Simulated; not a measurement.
# O7Be4Te, a composed functional: a self-consistent calculation at fixed positions

Program: an electronic-structure code (development build), plane waves with its own PAW datasets. The cell is strained, with displaced atoms. It was generated, and needn't be a real material.

## Input

Lengths are in Å, energies in eV and positions fractional. Keys for the starting density, mixing and convergence are left out.

```yaml
crystal:
  lattice:
    - [-0.14497, 3.893303, 3.889194]
    - [3.925284, -0.058205, 3.802429]
    - [3.931351, 3.812604, -0.064272]
  atoms:
    - { symbol: O, position: [0.744579, 0.755617, 0.767447] }
    - { symbol: O, position: [0.745559, 0.238218, 0.260659] }
    - { symbol: O, position: [0.75207, 0.256508, 0.746147] }
    - { symbol: O, position: [0.2603, 0.709774, 0.741888] }
    - { symbol: O, position: [0.261647, 0.749313, 0.272558] }
    - { symbol: O, position: [0.76239, 0.739183, 0.245373] }
    - { symbol: O, position: [0.255091, 0.257183, 0.730349] }
    - { symbol: Be, position: [0.640695, 0.627079, 0.628127] }
    - { symbol: Be, position: [0.123751, 0.625716, 0.628669] }
    - { symbol: Be, position: [0.636506, 0.629806, 0.122032] }
    - { symbol: Be, position: [0.629814, 0.124391, 0.617808] }
    - { symbol: Te, position: [0.987232, 0.990916, 0.997663] }
kpoints:
  mp_grid: { grid: [4, 4, 4], shift: [0.5, 0.0, 0.5] }
magnetization:
  spin_polarized: false
scf:
  occupations: { method: fermi_dirac }
  lower_state_search: "off"
hamiltonian:
  pseudopotentials: { kind: paw }
  xc: { exchange: r2scan, correlation: pbe }
basis:
  ecutwfc: 500
```

## Result

- Free energy: -11356.6915 eV per cell, -946.3910 eV per atom (its zero depends on the PAW datasets)
- Energy extrapolated to zero smearing: -11356.6913 eV per cell
- Valence electrons: 66
- k-points at the start of the run: 32
- Spin: not polarised

Electrons near each atom are the smooth valence density's integral over a sphere (radii in Å: O 0.95, Be 1.31, Te 1.40). The spheres may overlap, only waves up to 11 Å⁻¹ are summed, and the values aren't ionic charges.

| Atom | Electrons |
|---|---|
| O 1 | 5.95 |
| O 2 | 5.83 |
| O 3 | 5.90 |
| O 4 | 5.82 |
| O 5 | 5.77 |
| O 6 | 5.95 |
| O 7 | 5.78 |
| Be 8 | 3.58 |
| Be 9 | 4.70 |
| Be 10 | 4.06 |
| Be 11 | 3.93 |
| Te 12 | 14.63 |

Long-wave Fourier components of the smooth valence density, as the integral over the cell of the density times exp(-iG·r), in electrons:

| h k l | d, Å | Re | Im |
|---|---|---|---|
| 1 0 0 | 4.644 | 9.87 | 7.77 |
| 0 0 1 | 4.520 | 8.99 | 6.89 |
| 0 1 0 | 4.510 | 8.82 | 7.24 |
| 1 1 1 | 4.424 | 7.69 | -5.04 |
| 0 1 1 | 3.997 | 16.1 | 0.05 |
| 1 0 1 | 3.880 | 15.8 | 2.45 |
| 1 1 0 | 3.876 | 15.5 | 2.83 |
| 1 0 -1 | 2.837 | 4.22 | 2.56 |
| 1 -1 0 | 2.834 | 4.37 | 1.70 |
| 2 1 1 | 2.749 | 3.99 | 4.25 |
| 1 1 2 | 2.736 | 4.26 | 1.88 |
| 0 1 -1 | 2.736 | 4.06 | 2.41 |
| 1 2 1 | 2.731 | 4.31 | -2.96 |
| 1 -1 -1 | 2.448 | 10.7 | -3.76 |

This state isn't known to be the ground state.
